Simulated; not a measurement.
# GeTb5Ti7, a composed functional: a self-consistent calculation at fixed positions

Program: an electronic-structure code (development build), plane waves with its own PAW datasets. The system is an isolated atom, molecule or cluster in a periodic box.

## Input

Lengths are in Å, energies in eV and positions fractional. Keys for the starting density, mixing and convergence are left out.

```yaml
crystal:
  lattice:
    - [15.004752, 0.0, 0.0]
    - [0.0, 15.004752, 0.0]
    - [0.0, 0.0, 15.004752]
  atoms:
    - { symbol: Ge, position: [0.5, 0.5, 0.5] }
    - { symbol: Tb, position: [0.632079766, 0.367920234, 0.451563449] }
    - { symbol: Tb, position: [0.367920234, 0.632079766, 0.451563449] }
    - { symbol: Ti, position: [0.367920234, 0.5, 0.623338433] }
    - { symbol: Ti, position: [0.5, 0.632079766, 0.623338433] }
    - { symbol: Ti, position: [0.5, 0.367920234, 0.623338433] }
    - { symbol: Ti, position: [0.632079766, 0.5, 0.623338433] }
    - { symbol: Ti, position: [0.764159532, 0.632079766, 0.623338433] }
    - { symbol: Ti, position: [0.367920234, 0.764159532, 0.623338433] }
    - { symbol: Tb, position: [0.5, 0.5, 0.295767533] }
    - { symbol: Tb, position: [0.367920234, 0.367920234, 0.451563449] }
    - { symbol: Tb, position: [0.632079766, 0.632079766, 0.451563449] }
    - { symbol: Ti, position: [0.235840468, 0.367920234, 0.623338433] }
kpoints:
  mp_grid: { grid: [1, 1, 1], shift: [0.0, 0.0, 0.0] }
magnetization:
  spin_polarized: false
scf:
  occupations: { method: fermi_dirac }
hamiltonian:
  pseudopotentials: { kind: paw }
  xc: { exchange: r2scan, correlation: pbe }
basis:
  ecutwfc: 500
```

## Result

- Free energy: -71553.0720 eV per cell, -5504.0825 eV per atom (its zero depends on the PAW datasets)
- Energy extrapolated to zero smearing: -71552.3427 eV per cell
- Valence electrons: 193
- k-points at the start of the run: 1
- Spin: not polarised

Electrons near each atom are the smooth valence density's integral over a sphere (radii in Å: Ge 1.40, Tb 1.40, Ti 1.40). The spheres may overlap, only waves up to 11 Å⁻¹ are summed, and the values aren't ionic charges.

| Atom | Electrons |
|---|---|
| Ge 1 | 13.30 |
| Tb 2 | 16.72 |
| Tb 3 | 16.73 |
| Ti 4 | 10.63 |
| Ti 5 | 10.62 |
| Ti 6 | 10.58 |
| Ti 7 | 10.64 |
| Ti 8 | 10.45 |
| Ti 9 | 10.45 |
| Tb 10 | 16.72 |
| Tb 11 | 16.73 |
| Tb 12 | 16.74 |
| Ti 13 | 10.46 |

Long-wave Fourier components of the smooth valence density, as its integral over the cell times exp(-iG·r), in electrons:

| h k l | d, Å | Re | Im |
|---|---|---|---|
| 0 0 1 | 15.005 | -148 | 17.6 |
| 0 1 0 | 15.005 | -136 | 11.7 |
| 1 0 0 | 15.005 | -127 | -8.63 |
| 0 1 1 | 10.610 | 95.0 | -13.4 |
| 0 1 -1 | 10.610 | 111 | -2.96 |
| 1 0 1 | 10.610 | 103 | 6.89 |
| 1 0 -1 | 10.610 | 91.0 | 5.21 |
| 1 1 0 | 10.610 | 85.0 | -8.39 |
| 1 -1 0 | 10.610 | 102 | 7.09 |
| 1 1 1 | 8.663 | -57.7 | -6.31 |
| 1 1 -1 | 8.663 | -69.1 | 18.0 |
| 1 -1 1 | 8.663 | -80.1 | -5.71 |
| 1 -1 -1 | 8.663 | -70.2 | -3.98 |
| 0 0 2 | 7.502 | 57.3 | -27.7 |

This state isn't known to be the ground state.
